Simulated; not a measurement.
# B2Br6, a composed functional: a self-consistent calculation at fixed positions

Program: an electronic-structure code (development build), plane waves with its own PAW datasets. The cell matches entry 1511460 of the Crystallography Open Database, at 1.014 times its volume per atom.

## Input

Lengths are in Å, energies in eV and positions fractional. Keys for the starting density, mixing and convergence are left out.

```yaml
crystal:
  lattice:
    - [6.46057727, 0.0, 0.0]
    - [-3.23028864, 5.59502429, 0.0]
    - [0.0, 0.0, 6.87873046]
  atoms:
    - { symbol: B, position: [0.3333, 0.6667, 0.25] }
    - { symbol: B, position: [0.6666, 0.3333, 0.75] }
    - { symbol: Br, position: [0.04715, 0.36314, 0.25] }
    - { symbol: Br, position: [0.68401, 0.04715, 0.75] }
    - { symbol: Br, position: [0.63686, 0.68401, 0.25] }
    - { symbol: Br, position: [0.95285, 0.63686, 0.75] }
    - { symbol: Br, position: [0.31599, 0.95285, 0.25] }
    - { symbol: Br, position: [0.36314, 0.31599, 0.75] }
kpoints:
  mp_grid: { grid: [3, 3, 3], shift: [0.0, 0.0, 0.5] }
magnetization:
  spin_polarized: false
scf:
  occupations: { method: fermi_dirac, width: 0.0205 }
  lower_state_search: "off"
hamiltonian:
  pseudopotentials: { kind: paw }
  xc:
    exchange: { pbe: { weight: 1.0, kappa: 1.002, mu: 0.2236 } }
    correlation: lda
basis:
  ecutwfc: 420
```

## Result

- Free energy: -17291.3401 eV per cell, -2161.4175 eV per atom (its zero depends on the PAW datasets)
- Energy extrapolated to zero smearing: -17291.3401 eV per cell
- Valence electrons: 48
- k-points at the start of the run: 10
- Spin: not polarised

Electrons near each atom are the smooth valence density's integral over a sphere (radii in Å: B 1.15, Br 1.40). The spheres may overlap, only waves up to 11 Å⁻¹ are summed, and the values aren't ionic charges.

| Atom | Electrons |
|---|---|
| B 1 | 3.09 |
| B 2 | 3.09 |
| Br 3 | 6.22 |
| Br 4 | 6.22 |
| Br 5 | 6.22 |
| Br 6 | 6.22 |
| Br 7 | 6.22 |
| Br 8 | 6.22 |

Long-wave Fourier components of the smooth valence density, as its integral over the cell times exp(-iG·r), in electrons:

| h k l | d, Å | Re | Im |
|---|---|---|---|
| 0 1 0 | 5.595 | -3.31 | 0.00 |
| 1 -1 0 | 5.595 | -3.31 | 0.00 |
| 1 0 0 | 5.595 | -3.31 | 0.00 |
| 0 1 1 | 4.340 | 7.39 | 0.00 |
| 0 1 -1 | 4.340 | -7.39 | 0.00 |
| 1 -1 1 | 4.340 | 7.39 | 0.00 |
| 1 -1 -1 | 4.340 | -7.39 | 0.00 |
| 1 0 1 | 4.340 | -7.39 | 0.00 |
| 1 0 -1 | 4.340 | 7.39 | 0.00 |
| 0 0 2 | 3.439 | -24.2 | 0.00 |
| 1 -2 0 | 3.230 | -6.33 | 0.00 |
| 1 1 0 | 3.230 | -6.33 | 0.00 |
| 2 -1 0 | 3.230 | -6.33 | 0.00 |
| 0 1 2 | 2.930 | 1.86 | 0.00 |

This state isn't known to be the ground state.
